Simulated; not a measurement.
# PdNiO4, PBE: a self-consistent calculation at fixed positions

Program: an electronic-structure code (development build), plane waves with its own PAW datasets. The cell is a crystal's, with a point defect. It was generated, and needn't be a real material.

## Input

Lengths are in Å, energies in eV and positions fractional. Keys for the starting density, mixing and convergence are left out.

```yaml
crystal:
  lattice:
    - [-2.60636, 0.005286, 2.624936]
    - [2.588052, 0.005557, 2.606627]
    - [0.000271, 5.220952, 0.010844]
  atoms:
    - { symbol: Pd, position: [0.00454, 0.978592, 0.003813] }
    - { symbol: Ni, position: [0.508341, 0.500371, 0.501206] }
    - { symbol: O, position: [0.990069, 0.482158, 0.247741] }
    - { symbol: O, position: [0.488727, 0.976807, 0.742205] }
    - { symbol: O, position: [0.006421, 0.504875, 0.740114] }
    - { symbol: O, position: [0.517312, 0.001226, 0.267606] }
kpoints:
  mp_grid: { grid: [5, 5, 4], shift: [0.0, 0.5, 0.5] }
magnetization:
  spin_polarized: false
scf:
  occupations: { method: fermi_dirac }
  lower_state_search: "off"
hamiltonian:
  pseudopotentials: { kind: paw }
  xc: pbe
basis:
  ecutwfc: 420
```

## Result

- Free energy: -15071.7999 eV per cell, -2511.9667 eV per atom (its zero depends on the PAW datasets)
- Energy extrapolated to zero smearing: -15071.7134 eV per cell
- Valence electrons: 60
- k-points at the start of the run: 50
- Spin: not polarised

Electrons near each atom are the smooth valence density's integral over a sphere (radii in Å: Pd 1.40, Ni 1.38, O 0.95). The spheres may overlap, only waves up to 11 Å⁻¹ are summed, and the values aren't ionic charges.

| Atom | Electrons |
|---|---|
| Pd 1 | 16.92 |
| Ni 2 | 17.14 |
| O 3 | 5.38 |
| O 4 | 5.37 |
| O 5 | 5.37 |
| O 6 | 5.38 |

Long-wave Fourier components of the smooth valence density, as its integral over the cell times exp(-iG·r), in electrons:

| h k l | d, Å | Re | Im |
|---|---|---|---|
| 0 0 1 | 5.221 | -1.98 | -0.22 |
| 1 0 0 | 3.699 | -1.43 | 0.68 |
| 0 1 0 | 3.673 | -1.63 | 2.06 |
| 1 0 1 | 3.022 | 26.6 | -1.46 |
| 1 0 -1 | 3.014 | 24.2 | -0.64 |
| 0 1 1 | 3.008 | 23.1 | 1.04 |
| 0 1 -1 | 3.000 | 25.5 | 1.87 |
| 1 1 0 | 2.616 | 7.11 | -0.40 |
| 0 0 2 | 2.611 | 7.13 | -0.80 |
| 1 -1 0 | 2.597 | 6.87 | -1.35 |
| 1 1 1 | 2.342 | -1.62 | 1.44 |
| 1 1 -1 | 2.335 | -2.28 | 1.68 |
| 1 -1 -1 | 2.325 | -2.23 | -0.78 |
| 1 -1 1 | 2.325 | -1.86 | -1.07 |

This state isn't known to be the ground state.
